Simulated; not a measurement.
# CeP, PBE: a self-consistent calculation at fixed positions

Program: an electronic-structure code (development build), plane waves with its own PAW datasets. The cell is a known structure type with other elements put in, then strained and with its atoms displaced. It was generated, and needn't be a real material.

## Input

Lengths are in Å, energies in eV and positions fractional. Keys for the starting density, mixing and convergence are left out.

```yaml
crystal:
  lattice:
    - [-0.007218, 2.985138, 2.950489]
    - [2.902515, -0.006656, 2.949927]
    - [2.906608, 2.988668, -0.010749]
  atoms:
    - { symbol: Ce, position: [0.022268, 0.002036, 0.972687] }
    - { symbol: P, position: [0.527174, 0.409343, 0.499254] }
kpoints:
  mp_grid: { grid: [5, 5, 5], shift: [0.5, 0.0, 0.0] }
magnetization:
  spin_polarized: false
scf:
  occupations: { method: fermi_dirac }
  lower_state_search: "off"
hamiltonian:
  pseudopotentials: { kind: paw }
  xc: pbe
basis:
  ecutwfc: 420
```

## Result

- Free energy: -7334.0747 eV per cell, -3667.0374 eV per atom (its zero depends on the PAW datasets)
- Energy extrapolated to zero smearing: -7333.9690 eV per cell
- Valence electrons: 17
- k-points at the start of the run: 63
- Spin: not polarised

Electrons near each atom are the smooth valence density's integral over a sphere (radii in Å: Ce 1.40, P 1.39). The spheres may overlap, only waves up to 11 Å⁻¹ are summed, and the values aren't ionic charges.

| Atom | Electrons |
|---|---|
| Ce 1 | 9.33 |
| P 2 | 4.60 |

Long-wave Fourier components of the smooth valence density, as the integral over the cell of the density times exp(-iG·r), in electrons:

| h k l | d, Å | Re | Im |
|---|---|---|---|
| 0 0 1 | 3.414 | 3.09 | 0.94 |
| 1 0 0 | 3.409 | 3.15 | -0.37 |
| 0 1 0 | 3.408 | 3.56 | -1.38 |
| 1 1 1 | 3.398 | 3.36 | -0.85 |
| 1 0 1 | 2.990 | 6.33 | -0.17 |
| 1 1 0 | 2.956 | 5.98 | 0.05 |
| 0 1 1 | 2.908 | 5.64 | 1.62 |
| 0 1 -1 | 2.106 | 2.22 | -0.10 |
| 2 1 1 | 2.098 | 2.26 | -0.12 |
| 1 -1 0 | 2.086 | 2.10 | -0.52 |
| 1 1 2 | 2.084 | 2.15 | 0.51 |
| 1 0 -1 | 2.077 | 2.06 | -0.61 |
| 1 2 1 | 2.069 | 1.96 | 0.33 |
| 1 0 2 | 1.798 | 0.80 | 0.18 |

This state isn't known to be the ground state. Spin polarisation was switched off, and a magnetic state may lie much lower.
